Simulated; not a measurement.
# Cd2F2O2H2, PBE with spin-orbit coupling: a self-consistent calculation at fixed positions

Program: an electronic-structure code (development build), plane waves with its own PAW datasets. The cell is a known structure type with other elements put in, at an estimated volume, with no exact symmetry. It was generated, and needn't be a real material.

## Input

Lengths are in Å, energies in eV and positions fractional. Keys for the starting density, mixing and convergence are left out.

```yaml
crystal:
  lattice:
    - [1.65178303, 2.87043628, 0.06902616]
    - [-1.6235322, 2.85412654, 0.05933736]
    - [0.02718819, 0.20795559, 9.36587476]
  atoms:
    - { symbol: Cd, position: [0.359811, 0.317227, 0.995771] }
    - { symbol: Cd, position: [0.629543, 0.683128, 0.500752] }
    - { symbol: F, position: [0.336944, 0.340151, 0.337504] }
    - { symbol: F, position: [0.635162, 0.696014, 0.838759] }
    - { symbol: O, position: [0.0273, 0.985093, 0.096134] }
    - { symbol: O, position: [0.0145, 0.033768, 0.603784] }
    - { symbol: H, position: [0.991025, 0.057419, 0.995524] }
    - { symbol: H, position: [0.012907, 0.984001, 0.506301] }
kpoints:
  mp_grid: { grid: [6, 6, 2], shift: [0.0, 0.5, 0.0] }
magnetization:
  noncollinear: true
  spin_orbit: true
scf:
  occupations: { method: fermi_dirac }
hamiltonian:
  pseudopotentials: { kind: paw_fr }
  xc: pbe
basis:
  ecutwfc: 420
```

## Result

- Free energy: -19292.9484 eV per cell, -2411.6186 eV per atom (its zero depends on the PAW datasets)
- Energy extrapolated to zero smearing: -19292.9484 eV per cell
- Valence electrons: 68
- k-points at the start of the run: 36
- Spin: spinor wavefunctions, with every site's spin moment under 0.01 μB

Electrons near each atom are the smooth valence density's integral over a sphere (radii in Å: Cd 1.40, F 0.96, O 0.95, H 0.66). The spheres may overlap, only waves up to 11 Å⁻¹ are summed, and the values aren't ionic charges.

| Atom | Electrons |
|---|---|
| Cd 1 | 19.06 |
| Cd 2 | 19.08 |
| F 3 | 6.62 |
| F 4 | 6.64 |
| O 5 | 5.88 |
| O 6 | 5.92 |
| H 7 | 1.19 |
| H 8 | 1.26 |

Long-wave Fourier components of the smooth valence density, as its integral over the cell times exp(-iG·r), in electrons:

| h k l | d, Å | Re | Im |
|---|---|---|---|
| 0 0 1 | 9.359 | 0.21 | 0.85 |
| 0 0 2 | 4.679 | 32.0 | 1.88 |
| 0 0 3 | 3.120 | 0.62 | 1.34 |
| 1 1 0 | 2.860 | -6.25 | -2.00 |
| 1 0 0 | 2.854 | -13.9 | -2.27 |
| 0 1 0 | 2.830 | -5.68 | -0.10 |
| 1 1 1 | 2.770 | 7.55 | 18.6 |
| 1 0 1 | 2.751 | -6.77 | -15.4 |
| 0 1 1 | 2.722 | -6.23 | -16.4 |
| 1 0 -1 | 2.710 | 7.30 | -14.0 |
| 1 1 -1 | 2.702 | -8.70 | 18.8 |
| 0 1 -1 | 2.696 | 7.51 | -18.0 |
| 1 1 2 | 2.490 | -6.49 | -12.5 |
| 1 0 2 | 2.467 | -9.49 | -13.3 |

This state isn't known to be the ground state.
